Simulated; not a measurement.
# SeRb2Cl6, LDA: a self-consistent calculation at fixed positions

Program: an electronic-structure code (development build), plane waves with its own PAW datasets. The cell is a slab in vacuum. It was generated, and needn't be a real material.

## Input

Lengths are in Å, energies in eV and positions fractional. Keys for the starting density, mixing and convergence are left out.

```yaml
crystal:
  lattice:
    - [10.026046, 0.0, 0.0]
    - [-0.189939, 6.980223, 0.0]
    - [0.0, 0.0, 16.21891915]
  atoms:
    - { symbol: Se, position: [0.119119, 0.87142, 0.44700402] }
    - { symbol: Rb, position: [0.368341, 0.371418, 0.44477587] }
    - { symbol: Rb, position: [0.870801, 0.379889, 0.44529862] }
    - { symbol: Cl, position: [0.633007, 0.605568, 0.55198885] }
    - { symbol: Cl, position: [0.131538, 0.113776, 0.54753927] }
    - { symbol: Cl, position: [0.124749, 0.620673, 0.54253241] }
    - { symbol: Cl, position: [0.636785, 0.133946, 0.55593008] }
    - { symbol: Cl, position: [0.358189, 0.876695, 0.44794209] }
    - { symbol: Cl, position: [0.882732, 0.874508, 0.44406992] }
kpoints:
  mp_grid: { grid: [2, 3, 1], shift: [0.5, 0.0, 0.0] }
magnetization:
  spin_polarized: false
scf:
  occupations: { method: fermi_dirac }
hamiltonian:
  pseudopotentials: { kind: paw }
  xc: lda
basis:
  ecutwfc: 420
```

## Result

- Free energy: -17994.2297 eV per cell, -1999.3589 eV per atom (its zero depends on the PAW datasets)
- Energy extrapolated to zero smearing: -17994.1150 eV per cell
- Valence electrons: 76
- k-points at the start of the run: 3
- Spin: not polarised

Electrons near each atom are the smooth valence density's integral over a sphere (radii in Å: Se 1.40, Rb 1.40, Cl 1.28). The spheres may overlap, only waves up to 11 Å⁻¹ are summed, and the values aren't ionic charges.

| Atom | Electrons |
|---|---|
| Se 1 | 14.84 |
| Rb 2 | 7.42 |
| Rb 3 | 7.42 |
| Cl 4 | 5.99 |
| Cl 5 | 6.09 |
| Cl 6 | 6.10 |
| Cl 7 | 5.99 |
| Cl 8 | 6.12 |
| Cl 9 | 6.11 |

Long-wave Fourier components of the smooth valence density, as the integral over the cell of the density times exp(-iG·r), in electrons:

| h k l | d, Å | Re | Im |
|---|---|---|---|
| 0 0 1 | 16.219 | -70.2 | -6.72 |
| 1 0 0 | 10.022 | 12.1 | -10.4 |
| 1 0 1 | 8.526 | -15.6 | 5.52 |
| 1 0 -1 | 8.526 | -7.13 | 14.3 |
| 0 0 2 | 8.110 | 54.6 | 11.9 |
| 0 1 0 | 6.980 | 7.93 | 8.37 |
| 0 1 1 | 6.412 | -3.96 | -10.6 |
| 0 1 -1 | 6.412 | -10.6 | -5.15 |
| 1 0 2 | 6.304 | 16.9 | -0.70 |
| 1 0 -2 | 6.304 | 1.89 | -16.2 |
| 1 -1 0 | 5.802 | 0.08 | -16.6 |
| 1 1 0 | 5.656 | 15.4 | 0.75 |
| 1 -1 1 | 5.463 | -4.47 | 15.2 |
| 1 -1 -1 | 5.463 | 4.41 | 15.7 |

This state isn't known to be the ground state.
